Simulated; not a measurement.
# Ca4Au4Bi4, r2SCAN: a self-consistent calculation at fixed positions

Program: an electronic-structure code (development build), plane waves with its own PAW datasets. The cell is strained, with displaced atoms. It was generated, and needn't be a real material.

## Input

Lengths are in Å, energies in eV and positions fractional. Keys for the starting density, mixing and convergence are left out.

```yaml
crystal:
  lattice:
    - [-6.908543, 3.442224, 3.455089]
    - [3.448472, -3.432245, 6.8886]
    - [3.474165, 3.473986, 0.008024]
  atoms:
    - { symbol: Ca, position: [0.997619, 0.98354, 0.996006] }
    - { symbol: Ca, position: [0.999817, 0.509957, 0.495149] }
    - { symbol: Ca, position: [0.51412, 0.762927, 0.258141] }
    - { symbol: Ca, position: [0.496196, 0.235134, 0.725869] }
    - { symbol: Au, position: [0.121352, 0.179577, 0.554448] }
    - { symbol: Au, position: [0.134871, 0.682422, 0.062911] }
    - { symbol: Au, position: [0.643365, 0.952806, 0.81139] }
    - { symbol: Au, position: [0.630395, 0.434858, 0.309161] }
    - { symbol: Bi, position: [0.244556, 0.372485, 0.147663] }
    - { symbol: Bi, position: [0.240886, 0.873162, 0.613221] }
    - { symbol: Bi, position: [0.754753, 0.121057, 0.372631] }
    - { symbol: Bi, position: [0.753013, 0.629941, 0.880141] }
kpoints:
  mp_grid: { grid: [3, 2, 4], shift: [0.5, 0.0, 0.0] }
magnetization:
  spin_polarized: false
scf:
  occupations: { method: fermi_dirac, width: 0.0259 }
  lower_state_search: "off"
hamiltonian:
  pseudopotentials: { kind: paw }
  xc: r2scan
basis:
  ecutwfc: 500
```

## Result

- Free energy: -109594.2869 eV per cell, -9132.8572 eV per atom (its zero depends on the PAW datasets)
- Energy extrapolated to zero smearing: -109594.2850 eV per cell
- Valence electrons: 176
- k-points at the start of the run: 14
- Spin: not polarised

Electrons near each atom are the smooth valence density's integral over a sphere (radii in Å: Ca 1.40, Au 1.40, Bi 1.40). The spheres may overlap, only waves up to 11 Å⁻¹ are summed, and the values aren't ionic charges.

| Atom | Electrons |
|---|---|
| Ca 1 | 8.48 |
| Ca 2 | 8.45 |
| Ca 3 | 8.42 |
| Ca 4 | 8.44 |
| Au 5 | 17.92 |
| Au 6 | 17.94 |
| Au 7 | 17.97 |
| Au 8 | 17.88 |
| Bi 9 | 12.89 |
| Bi 10 | 12.92 |
| Bi 11 | 12.92 |
| Bi 12 | 12.91 |

Long-wave Fourier components of the smooth valence density, as the integral over the cell of the density times exp(-iG·r), in electrons:

| h k l | d, Å | Re | Im |
|---|---|---|---|
| 0 1 0 | 8.307 | 3.08 | 0.25 |
| 1 0 0 | 7.974 | 3.38 | 2.04 |
| 1 -1 0 | 6.324 | -0.52 | -0.05 |
| 1 1 0 | 5.313 | 0.56 | 4.17 |
| 0 0 1 | 4.698 | -3.00 | -2.97 |
| 1 0 -1 | 4.693 | 2.37 | 1.30 |
| 1 -1 -1 | 4.183 | -2.18 | 1.37 |
| 0 1 -1 | 4.176 | -0.65 | -0.78 |
| 0 2 0 | 4.154 | 2.54 | -3.02 |
| 0 1 1 | 4.008 | -14.8 | 59.6 |
| 1 1 -1 | 3.995 | -9.69 | 54.7 |
| 2 0 0 | 3.987 | -18.9 | -58.4 |
| 1 -2 0 | 3.975 | -10.9 | 56.1 |
| 2 -1 0 | 3.864 | -0.81 | 1.53 |

This state isn't known to be the ground state.
